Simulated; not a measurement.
# Mg4Si2SbF6Na, r2SCAN: a self-consistent calculation at fixed positions

Program: an electronic-structure code (development build), plane waves with its own PAW datasets. The cell is a stack of two films. It was generated, and needn't be a real material.

## Input

Lengths are in Å, energies in eV and positions fractional. Keys for the starting density, mixing and convergence are left out.

```yaml
crystal:
  lattice:
    - [5.231428, 0.01034, -0.014168]
    - [2.606759, -4.501199, -0.012617]
    - [-0.033631, 0.015165, 12.390756]
  atoms:
    - { symbol: Mg, position: [0.931892, 0.474111, 0.092272] }
    - { symbol: Mg, position: [0.588623, 0.122127, 0.317266] }
    - { symbol: Mg, position: [0.237138, 0.831193, 0.197346] }
    - { symbol: Mg, position: [0.943661, 0.468193, 0.43966] }
    - { symbol: Si, position: [0.241584, 0.812806, 0.03599] }
    - { symbol: Si, position: [0.889588, 0.503062, 0.261628] }
    - { symbol: Sb, position: [0.634509, 0.42999, 0.686159] }
    - { symbol: F, position: [0.463201, 0.761372, 0.793595] }
    - { symbol: F, position: [0.729733, 0.579965, 0.565523] }
    - { symbol: F, position: [0.803691, 0.143152, 0.58261] }
    - { symbol: F, position: [0.457797, 0.289556, 0.790614] }
    - { symbol: F, position: [0.916859, 0.319543, 0.786097] }
    - { symbol: F, position: [0.335967, 0.593936, 0.574254] }
    - { symbol: Na, position: [0.282944, 0.093232, 0.927425] }
kpoints:
  mp_grid: { grid: [4, 4, 2], shift: [0.0, 0.0, 0.5] }
magnetization:
  spin_polarized: false
scf:
  occupations: { method: fermi_dirac }
  lower_state_search: "off"
hamiltonian:
  pseudopotentials: { kind: paw }
  xc: r2scan
basis:
  ecutwfc: 500
```

## Result

- Free energy: -21822.7973 eV per cell, -1558.7712 eV per atom (its zero depends on the PAW datasets)
- Energy extrapolated to zero smearing: -21822.7442 eV per cell
- Valence electrons: 114
- k-points at the start of the run: 16
- Spin: not polarised

Electrons near each atom are the smooth valence density's integral over a sphere (radii in Å: Mg 1.40, Si 1.40, Sb 1.40, F 0.96, Na 1.40). The spheres may overlap, only waves up to 11 Å⁻¹ are summed, and the values aren't ionic charges.

| Atom | Electrons |
|---|---|
| Mg 1 | 9.09 |
| Mg 2 | 8.69 |
| Mg 3 | 9.23 |
| Mg 4 | 9.35 |
| Si 5 | 3.40 |
| Si 6 | 3.44 |
| Sb 7 | 14.48 |
| F 8 | 6.74 |
| F 9 | 6.90 |
| F 10 | 6.82 |
| F 11 | 6.75 |
| F 12 | 6.83 |
| F 13 | 6.77 |
| Na 14 | 8.63 |

Long-wave Fourier components of the smooth valence density, as its integral over the cell times exp(-iG·r), in electrons:

| h k l | d, Å | Re | Im |
|---|---|---|---|
| 0 0 1 | 12.391 | -9.27 | 15.0 |
| 0 0 2 | 6.195 | -12.6 | -10.7 |
| 1 0 0 | 4.532 | -6.87 | 9.15 |
| 1 1 0 | 4.517 | 7.87 | -23.7 |
| 0 1 0 | 4.506 | -22.0 | -11.8 |
| 1 0 -1 | 4.261 | 10.6 | -4.77 |
| 1 0 1 | 4.252 | -3.73 | -39.7 |
| 1 1 -1 | 4.252 | -20.7 | -23.2 |
| 0 1 -1 | 4.238 | 3.65 | 14.3 |
| 1 1 1 | 4.235 | 0.29 | 6.93 |
| 0 1 1 | 4.232 | 27.2 | -9.72 |
| 0 0 3 | 4.130 | -6.16 | 0.25 |
| 1 0 -2 | 3.664 | 9.70 | 3.33 |
| 1 1 -2 | 3.660 | -9.24 | 20.0 |

This state isn't known to be the ground state.
